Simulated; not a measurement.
# S4GeHgCu2, r2SCAN +U: a self-consistent calculation at fixed positions

Program: an electronic-structure code (development build), plane waves with its own PAW datasets. The cell is strained, with displaced atoms. It was generated, and needn't be a real material.

## Input

Lengths are in Å, energies in eV and positions fractional. Keys for the starting density, mixing and convergence are left out.

```yaml
crystal:
  lattice:
    - [-0.025901, 5.665317, -0.025634]
    - [5.682517, -0.025901, 0.020782]
    - [2.808345, 2.844332, -5.412088]
  atoms:
    - { symbol: S, position: [0.433113, 0.428885, 0.712944] }
    - { symbol: S, position: [0.623653, 0.128984, 0.276871] }
    - { symbol: S, position: [0.833948, 0.857554, 0.72064] }
    - { symbol: S, position: [0.187516, 0.576334, 0.247298] }
    - { symbol: Ge, position: [0.529207, 0.482247, 0.972787] }
    - { symbol: Hg, position: [0.060062, 0.023498, 0.973959] }
    - { symbol: Cu, position: [0.748824, 0.292948, 0.506057] }
    - { symbol: Cu, position: [0.221629, 0.777907, 0.482766] }
kpoints:
  mp_grid: { grid: [4, 4, 4], shift: [0.5, 0.0, 0.0] }
magnetization:
  spin_polarized: true
scf:
  occupations: { method: fermi_dirac }
hamiltonian:
  pseudopotentials: { kind: paw }
  xc: r2scan
  hubbard:
    projectors: all-electron-ortho-atomic
    sites: [{ species: Cu, l: d, u_eff: 5.31 }]
basis:
  ecutwfc: 500
```

## Result

- Free energy: -35017.6571 eV per cell, -4377.2071 eV per atom (its zero depends on the PAW datasets)
- Energy extrapolated to zero smearing: -35017.6569 eV per cell
- Valence electrons: 96
- k-points at the start of the run: 32
- Spin: collinear, with every site's spin moment under 0.01 μB

Electrons near each atom are the smooth valence density's integral over a sphere (radii in Å: S 1.32, Ge 1.40, Hg 1.40, Cu 1.40). The spheres may overlap, only waves up to 11 Å⁻¹ are summed, and the values aren't ionic charges.

| Atom | Electrons |
|---|---|
| S 1 | 5.54 |
| S 2 | 5.24 |
| S 3 | 5.39 |
| S 4 | 5.35 |
| Ge 5 | 13.20 |
| Hg 6 | 18.46 |
| Cu 7 | 18.70 |
| Cu 8 | 18.50 |

Long-wave Fourier components of the smooth valence density, as the integral over the cell of the density times exp(-iG·r), in electrons:

| h k l | d, Å | Re | Im |
|---|---|---|---|
| 0 0 1 | 5.409 | -8.52 | 3.41 |
| 0 1 0 | 5.046 | 0.99 | -2.96 |
| 1 0 1 | 5.037 | -2.95 | -5.24 |
| 0 1 1 | 5.016 | 6.39 | -3.60 |
| 1 0 0 | 5.000 | 3.40 | -2.60 |
| 1 -1 0 | 4.030 | -4.88 | -13.9 |
| 1 1 1 | 3.994 | -5.81 | -2.48 |
| 1 -1 1 | 3.250 | 52.1 | 19.3 |
| 1 1 2 | 3.215 | 51.4 | -12.3 |
| 1 -1 -1 | 3.214 | 47.7 | -11.9 |
| 1 1 0 | 3.211 | 51.9 | -0.44 |
| 0 1 -1 | 3.055 | 3.27 | -2.77 |
| 1 0 2 | 3.055 | 11.3 | -1.63 |
| 0 1 2 | 3.035 | 0.37 | -0.26 |

This state isn't known to be the ground state.
